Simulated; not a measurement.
# Ta2Br8, r2SCAN: a self-consistent calculation at fixed positions

Program: an electronic-structure code (development build), plane waves with its own PAW datasets. The cell is a known structure type with other elements put in, at an estimated volume. It was generated, and needn't be a real material.

## Input

Lengths are in Å, energies in eV and positions fractional. Keys for the starting density, mixing and convergence are left out.

```yaml
crystal:
  lattice:
    - [-4.340189, 4.340189, 3.923005]
    - [4.340189, -4.340189, 3.923005]
    - [4.340189, 4.340189, -3.923005]
  atoms:
    - { symbol: Ta, position: [0.125, 0.875, 0.25] }
    - { symbol: Ta, position: [0.875, 0.125, 0.75] }
    - { symbol: Br, position: [0.354, 0.796, 0.558] }
    - { symbol: Br, position: [0.796, 0.738, 0.442] }
    - { symbol: Br, position: [0.738, 0.796, 0.942] }
    - { symbol: Br, position: [0.796, 0.354, 0.058] }
    - { symbol: Br, position: [0.646, 0.204, 0.442] }
    - { symbol: Br, position: [0.204, 0.646, 0.942] }
    - { symbol: Br, position: [0.262, 0.204, 0.058] }
    - { symbol: Br, position: [0.204, 0.262, 0.558] }
kpoints:
  mp_grid: { grid: [3, 3, 3], shift: [0.5, 0.5, 0.5] }
magnetization:
  spin_polarized: false
scf:
  occupations: { method: gaussian, width: 0.0782 }
  lower_state_search: "off"
hamiltonian:
  pseudopotentials: { kind: paw }
  xc: r2scan
basis:
  ecutwfc: 500
```

## Result

- Free energy: -42237.2970 eV per cell, -4223.7297 eV per atom (its zero depends on the PAW datasets)
- Energy extrapolated to zero smearing: -42237.2700 eV per cell
- Valence electrons: 82
- k-points at the start of the run: 6
- Spin: not polarised

Electrons near each atom are the smooth valence density's integral over a sphere (radii in Å: Ta 1.40, Br 1.40). The spheres may overlap, only waves up to 11 Å⁻¹ are summed, and the values aren't ionic charges.

| Atom | Electrons |
|---|---|
| Ta 1 | 10.58 |
| Ta 2 | 10.58 |
| Br 3 | 6.04 |
| Br 4 | 6.04 |
| Br 5 | 6.04 |
| Br 6 | 6.04 |
| Br 7 | 6.04 |
| Br 8 | 6.04 |
| Br 9 | 6.04 |
| Br 10 | 6.04 |

Long-wave Fourier components of the smooth valence density, as the integral over the cell of the density times exp(-iG·r), in electrons:

| h k l | d, Å | Re | Im |
|---|---|---|---|
| 0 1 0 | 5.821 | 13.3 | 0.00 |
| 0 1 -1 | 5.821 | -13.3 | 0.00 |
| 1 0 0 | 5.821 | 13.3 | 0.00 |
| 1 0 -1 | 5.821 | 13.3 | 0.00 |
| 1 -1 1 | 4.340 | -21.8 | 0.00 |
| 1 -1 -1 | 4.340 | 21.8 | 0.00 |
| 0 1 1 | 3.479 | 2.51 | 0.00 |
| 0 1 -2 | 3.479 | -2.51 | 0.00 |
| 1 0 1 | 3.479 | -2.51 | 0.00 |
| 1 0 -2 | 3.479 | -2.51 | 0.00 |
| 1 -2 0 | 3.479 | -2.51 | 0.00 |
| 1 -2 1 | 3.479 | -2.51 | 0.00 |
| 2 -1 0 | 3.479 | -2.51 | 0.00 |
| 2 -1 -1 | 3.479 | 2.51 | 0.00 |

This state isn't known to be the ground state.
